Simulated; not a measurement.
# Sc2Fe2O6, PBE +U: a self-consistent calculation at fixed positions

Program: an electronic-structure code (development build), plane waves with its own PAW datasets. The cell is strained, with displaced atoms. It was generated, and needn't be a real material.

## Input

Lengths are in Å, energies in eV and positions fractional. Keys for the starting density, mixing and convergence are left out.

```yaml
crystal:
  lattice:
    - [2.608742, 4.429322, 0.123774]
    - [-2.794233, 4.536415, -0.020612]
    - [0.190897, -2.935334, 4.798272]
  atoms:
    - { symbol: Sc, position: [0.212831, 0.216266, 0.637037] }
    - { symbol: Sc, position: [0.726555, 0.691037, 0.11373] }
    - { symbol: Fe, position: [0.998475, 0.016272, 0.026314], spin: 4.0 }
    - { symbol: Fe, position: [0.486602, 0.486012, 0.485196], spin: -4.0 }
    - { symbol: O, position: [0.106596, 0.41866, 0.314358] }
    - { symbol: O, position: [0.793498, 0.120322, 0.322035] }
    - { symbol: O, position: [0.377438, 0.802747, 0.302554] }
    - { symbol: O, position: [0.303227, 0.896571, 0.83073] }
    - { symbol: O, position: [0.90251, 0.604641, 0.808012] }
    - { symbol: O, position: [0.601978, 0.323506, 0.81452] }
kpoints:
  mp_grid: { grid: [4, 4, 4], shift: [0.0, 0.0, 0.5] }
magnetization:
  spin_polarized: true
scf:
  occupations: { method: fermi_dirac, width: 0.0112 }
hamiltonian:
  pseudopotentials: { kind: paw }
  xc: pbe
  hubbard:
    projectors: all-electron-ortho-atomic
    sites: [{ species: Fe, l: d, u_eff: 5.64 }]
    double_counting: amf
basis:
  ecutwfc: 420
```

## Result

- Free energy: -16650.6142 eV per cell, -1665.0614 eV per atom (its zero depends on the PAW datasets)
- Energy extrapolated to zero smearing: -16650.6142 eV per cell
- Valence electrons: 90
- k-points at the start of the run: 32
- Spin: collinear
- Total spin moment of the cell: about 0.0 μB

Electrons near each atom are the smooth valence density's integral over a sphere (radii in Å: Sc 1.40, Fe 1.40, O 0.95). The spheres may overlap, only waves up to 11 Å⁻¹ are summed, and the values aren't ionic charges. The spin moments are the program's own, from other spheres that don't overlap.

| Atom | Electrons | Spin moment, μB |
|---|---|---|
| Sc 1 | 9.89 | 0.00 |
| Sc 2 | 10.04 | 0.00 |
| Fe 3 | 15.47 | 0.60 |
| Fe 4 | 15.58 | -0.65 |
| O 5 | 5.71 | -0.03 |
| O 6 | 5.70 | 0.02 |
| O 7 | 5.65 | 0.03 |
| O 8 | 5.65 | 0.05 |
| O 9 | 5.71 | 0.00 |
| O 10 | 5.69 | 0.01 |

Long-wave Fourier components of the smooth valence density, as the integral over the cell of the density times exp(-iG·r), in electrons:

| h k l | d, Å | Re | Im |
|---|---|---|---|
| 0 0 1 | 4.826 | 1.23 | -2.79 |
| 0 1 0 | 4.432 | -2.64 | -2.33 |
| 1 0 0 | 4.404 | 0.87 | -1.54 |
| 1 1 -1 | 4.250 | -1.07 | -0.74 |
| 0 1 -1 | 4.011 | 13.5 | 13.0 |
| 1 1 0 | 3.851 | 14.1 | -9.46 |
| 1 0 -1 | 3.749 | 13.8 | 13.1 |
| 1 0 1 | 2.913 | 24.1 | 8.13 |
| 0 1 1 | 2.823 | 24.0 | 8.30 |
| 1 1 -2 | 2.783 | 23.6 | -8.11 |
| 1 -1 0 | 2.697 | 19.5 | -1.00 |
| 1 2 -1 | 2.660 | 20.8 | 2.42 |
| 2 1 -1 | 2.568 | 20.2 | 0.80 |
| 0 1 -2 | 2.506 | 0.91 | 3.58 |

This state isn't known to be the ground state.
